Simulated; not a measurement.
# Al2LuGe2, a composed functional: a self-consistent calculation at fixed positions

Program: an electronic-structure code (development build), plane waves with its own PAW datasets. The cell is a known structure type with other elements put in, at an estimated volume, with no exact symmetry. It was generated, and needn't be a real material.

## Input

Lengths are in Å, energies in eV and positions fractional. Keys for the starting density, mixing and convergence are left out.

```yaml
crystal:
  lattice:
    - [4.07498746, 0.00016882, 0.00045086]
    - [-2.03734725, 3.52929479, 0.00017776]
    - [0.00071601, 0.00073984, 6.48029116]
  atoms:
    - { symbol: Al, position: [0.314792, 0.694336, 0.612879] }
    - { symbol: Al, position: [0.684163, 0.318618, 0.362859] }
    - { symbol: Lu, position: [0.956449, 0.982844, 0.005738] }
    - { symbol: Ge, position: [0.288496, 0.672107, 0.237462] }
    - { symbol: Ge, position: [0.679512, 0.32928, 0.748801] }
kpoints:
  mp_grid: { grid: [5, 5, 3], shift: [0.0, 0.0, 0.0] }
magnetization:
  spin_polarized: false
scf:
  occupations: { method: fermi_dirac }
  lower_state_search: "off"
hamiltonian:
  pseudopotentials: { kind: paw }
  xc:
    exchange: { pbe: { weight: 1.0, kappa: 0.689, mu: 0.2277 } }
    correlation: pbe
basis:
  ecutwfc: 420
```

## Result

- Free energy: -24409.5861 eV per cell, -4881.9172 eV per atom (its zero depends on the PAW datasets)
- Energy extrapolated to zero smearing: -24409.5589 eV per cell
- Valence electrons: 59
- k-points at the start of the run: 38
- Spin: not polarised

Electrons near each atom are the smooth valence density's integral over a sphere (radii in Å: Al 1.40, Lu 1.40, Ge 1.40). The spheres may overlap, only waves up to 11 Å⁻¹ are summed, and the values aren't ionic charges.

| Atom | Electrons |
|---|---|
| Al 1 | 2.31 |
| Al 2 | 2.36 |
| Lu 3 | 22.95 |
| Ge 4 | 13.44 |
| Ge 5 | 13.32 |

Long-wave Fourier components of the smooth valence density, as its integral over the cell times exp(-iG·r), in electrons:

| h k l | d, Å | Re | Im |
|---|---|---|---|
| 0 0 1 | 6.480 | 20.5 | -1.01 |
| 0 1 0 | 3.529 | 7.89 | 2.09 |
| 1 0 0 | 3.529 | 10.3 | 4.36 |
| 1 -1 0 | 3.529 | 3.06 | 1.56 |
| 0 0 2 | 3.240 | -2.38 | -3.06 |
| 1 0 1 | 3.100 | -0.70 | 1.49 |
| 0 1 1 | 3.100 | 34.1 | 1.91 |
| 1 -1 1 | 3.099 | 31.4 | 4.37 |
| 0 1 -1 | 3.099 | 0.56 | 3.24 |
| 1 -1 -1 | 3.099 | 3.15 | 2.54 |
| 1 0 -1 | 3.099 | 34.6 | 6.46 |
| 1 0 2 | 2.387 | 18.7 | 3.75 |
| 0 1 2 | 2.387 | 23.6 | 1.24 |
| 1 -1 2 | 2.387 | 26.5 | 3.65 |

This state isn't known to be the ground state.
